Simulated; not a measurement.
# Mg2Mn2Ge2, a composed functional: a self-consistent calculation at fixed positions

Program: an electronic-structure code (development build), plane waves with its own PAW datasets. The cell matches entry 1539696 of the Crystallography Open Database, at 1.022 times its volume per atom.

## Input

Lengths are in Å, energies in eV and positions fractional. Keys for the starting density, mixing and convergence are left out.

```yaml
crystal:
  lattice:
    - [3.992513, 0.0, 0.0]
    - [0.0, 3.992513, 0.0]
    - [0.0, 0.0, 6.598778]
  atoms:
    - { symbol: Mg, position: [0.0, 0.5, 0.165] }
    - { symbol: Mg, position: [0.5, 0.0, 0.835] }
    - { symbol: Mn, position: [0.0, 0.0, 0.0] }
    - { symbol: Mn, position: [0.5, 0.5, 0.0] }
    - { symbol: Ge, position: [0.0, 0.5, 0.742] }
    - { symbol: Ge, position: [0.5, 0.0, 0.258] }
kpoints:
  mp_grid: { grid: [5, 5, 3], shift: [0.5, 0.5, 0.5] }
magnetization:
  spin_polarized: false
scf:
  occupations: { method: cold, width: 0.0207 }
  lower_state_search: "off"
hamiltonian:
  pseudopotentials: { kind: paw }
  xc: { exchange: r2scan, correlation: pbe }
basis:
  ecutwfc: 500
```

## Result

- Free energy: -20258.4865 eV per cell, -3376.4144 eV per atom (its zero depends on the PAW datasets)
- Energy extrapolated to zero smearing: -20258.4864 eV per cell
- Valence electrons: 78
- k-points at the start of the run: 12
- Spin: not polarised

Electrons near each atom are the smooth valence density's integral over a sphere (radii in Å: Mg 1.40, Mn 1.40, Ge 1.40). The spheres may overlap, only waves up to 11 Å⁻¹ are summed, and the values aren't ionic charges.

| Atom | Electrons |
|---|---|
| Mg 1 | 9.70 |
| Mg 2 | 9.70 |
| Mn 3 | 15.06 |
| Mn 4 | 15.06 |
| Ge 5 | 12.95 |
| Ge 6 | 12.95 |

Long-wave Fourier components of the smooth valence density, as its integral over the cell times exp(-iG·r), in electrons:

| h k l | d, Å | Re | Im |
|---|---|---|---|
| 0 0 1 | 6.599 | 35.6 | 0.00 |
| 0 1 1 | 3.416 | 0.00 | -7.90 |
| 0 1 -1 | 3.416 | 0.00 | 7.90 |
| 1 0 1 | 3.416 | 0.00 | 7.90 |
| 1 0 -1 | 3.416 | 0.00 | -7.90 |
| 0 0 2 | 3.299 | -4.98 | 0.00 |
| 1 1 0 | 2.823 | -12.3 | 0.00 |
| 1 -1 0 | 2.823 | -12.3 | 0.00 |
| 1 1 1 | 2.596 | 12.9 | 0.00 |
| 1 1 -1 | 2.596 | 12.9 | 0.00 |
| 1 -1 1 | 2.596 | 12.9 | 0.00 |
| 1 -1 -1 | 2.596 | 12.9 | 0.00 |
| 0 1 2 | 2.543 | 0.00 | 13.4 |
| 0 1 -2 | 2.543 | 0.00 | -13.4 |

This state isn't known to be the ground state.
